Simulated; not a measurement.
# F6NaMnCs2, revPBE: a self-consistent calculation at fixed positions

Program: an electronic-structure code (development build), plane waves with its own PAW datasets. The cell is strained, with displaced atoms. It was generated, and needn't be a real material.

## Input

Lengths are in Å, energies in eV and positions fractional. Keys for the starting density, mixing and convergence are left out.

```yaml
crystal:
  lattice:
    - [-0.19565, 4.365474, 4.622012]
    - [4.443011, -0.060092, 4.486455]
    - [4.45921, 4.246115, -0.07629]
  atoms:
    - { symbol: F, position: [0.798024, 0.211693, 0.184532] }
    - { symbol: F, position: [0.233645, 0.739633, 0.230799] }
    - { symbol: F, position: [0.210474, 0.797511, 0.777587] }
    - { symbol: F, position: [0.815604, 0.205175, 0.81897] }
    - { symbol: F, position: [0.267443, 0.235421, 0.719735] }
    - { symbol: F, position: [0.782634, 0.816799, 0.193019] }
    - { symbol: Na, position: [0.490279, 0.528627, 0.501137] }
    - { symbol: Mn, position: [0.030202, 0.025635, 0.978526] }
    - { symbol: Cs, position: [0.249097, 0.277963, 0.273966] }
    - { symbol: Cs, position: [0.750381, 0.738854, 0.699346] }
kpoints:
  mp_grid: { grid: [4, 4, 4], shift: [0.0, 0.0, 0.0] }
magnetization:
  spin_polarized: false
scf:
  occupations: { method: gaussian, width: 0.0462 }
  lower_state_search: "off"
hamiltonian:
  pseudopotentials: { kind: paw }
  xc: revpbe
basis:
  ecutwfc: 420
```

## Result

- Free energy: -21611.2544 eV per cell, -2161.1254 eV per atom (its zero depends on the PAW datasets)
- Energy extrapolated to zero smearing: -21611.2229 eV per cell
- Valence electrons: 84
- k-points at the start of the run: 36
- Spin: not polarised

Electrons near each atom are the smooth valence density's integral over a sphere (radii in Å: F 0.96, Na 1.40, Mn 1.40, Cs 1.40). The spheres may overlap, only waves up to 11 Å⁻¹ are summed, and the values aren't ionic charges.

| Atom | Electrons |
|---|---|
| F 1 | 6.74 |
| F 2 | 6.71 |
| F 3 | 6.71 |
| F 4 | 6.84 |
| F 5 | 6.69 |
| F 6 | 6.68 |
| Na 7 | 8.19 |
| Mn 8 | 15.92 |
| Cs 9 | 6.74 |
| Cs 10 | 6.73 |

Long-wave Fourier components of the smooth valence density, as its integral over the cell times exp(-iG·r), in electrons:

| h k l | d, Å | Re | Im |
|---|---|---|---|
| 1 0 0 | 5.354 | 12.4 | -3.73 |
| 0 0 1 | 5.163 | 10.5 | 1.63 |
| 0 1 0 | 5.151 | 11.7 | -0.84 |
| 1 1 1 | 5.056 | 20.7 | -2.28 |
| 1 1 0 | 4.588 | 22.1 | -1.15 |
| 0 1 1 | 4.543 | 24.0 | -1.40 |
| 1 0 1 | 4.333 | 24.4 | 4.89 |
| 1 0 -1 | 3.305 | 15.4 | 2.73 |
| 1 -1 0 | 3.200 | 15.3 | 5.20 |
| 2 1 1 | 3.169 | 14.9 | 0.83 |
| 1 2 1 | 3.156 | 13.3 | -3.81 |
| 0 1 -1 | 3.132 | 14.7 | -5.63 |
| 1 1 2 | 3.075 | 15.6 | 2.17 |
| 2 1 0 | 2.805 | 6.43 | -3.94 |

This state isn't known to be the ground state.
